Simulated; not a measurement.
# B2As4, PBE: a self-consistent calculation at fixed positions

Program: an electronic-structure code (development build), plane waves with its own PAW datasets. The cell is a known structure type with other elements put in, at an estimated volume. It was generated, and needn't be a real material.

## Input

Lengths are in Å, energies in eV and positions fractional. Keys for the starting density, mixing and convergence are left out.

```yaml
crystal:
  lattice:
    - [5.023022, 0.0, 0.0]
    - [0.0, 5.802908, 0.0]
    - [0.0, 0.0, 2.869099]
  atoms:
    - { symbol: B, position: [0.0, 0.0, 0.0] }
    - { symbol: B, position: [0.5, 0.5, 0.5] }
    - { symbol: As, position: [0.1614, 0.3725, 0.0] }
    - { symbol: As, position: [0.8386, 0.6275, 0.0] }
    - { symbol: As, position: [0.6614, 0.1275, 0.5] }
    - { symbol: As, position: [0.3386, 0.8725, 0.5] }
kpoints:
  mp_grid: { grid: [4, 3, 6], shift: [0.0, 0.0, 0.0] }
magnetization:
  spin_polarized: false
scf:
  occupations: { method: fermi_dirac, width: 0.0387 }
  lower_state_search: "off"
hamiltonian:
  pseudopotentials: { kind: paw }
  xc: pbe
basis:
  ecutwfc: 420
```

## Result

- Free energy: -19730.7323 eV per cell, -3288.4554 eV per atom (its zero depends on the PAW datasets)
- Energy extrapolated to zero smearing: -19730.7285 eV per cell
- Valence electrons: 66
- k-points at the start of the run: 24
- Spin: not polarised

Electrons near each atom are the smooth valence density's integral over a sphere (radii in Å: B 1.15, As 1.40). The spheres may overlap, only waves up to 11 Å⁻¹ are summed, and the values aren't ionic charges.

| Atom | Electrons |
|---|---|
| B 1 | 2.60 |
| B 2 | 2.60 |
| As 3 | 14.39 |
| As 4 | 14.39 |
| As 5 | 14.39 |
| As 6 | 14.39 |

Long-wave Fourier components of the smooth valence density, as its integral over the cell times exp(-iG·r), in electrons:

| h k l | d, Å | Re | Im |
|---|---|---|---|
| 1 1 0 | 3.798 | -13.2 | 0.00 |
| 1 -1 0 | 3.798 | -13.2 | 0.00 |
| 0 2 0 | 2.901 | 1.33 | 0.00 |
| 0 1 1 | 2.572 | -23.1 | 0.00 |
| 0 1 -1 | 2.572 | -23.1 | 0.00 |
| 1 2 0 | 2.512 | 30.0 | 0.00 |
| 1 -2 0 | 2.512 | -30.0 | 0.00 |
| 2 0 0 | 2.511 | -13.7 | 0.00 |
| 1 0 1 | 2.491 | 20.3 | 0.00 |
| 1 0 -1 | 2.491 | 20.3 | 0.00 |
| 2 1 0 | 2.305 | -21.2 | 0.00 |
| 2 -1 0 | 2.305 | 21.2 | 0.00 |
| 1 1 1 | 2.289 | -19.8 | 0.00 |
| 1 1 -1 | 2.289 | -19.8 | 0.00 |

This state isn't known to be the ground state.
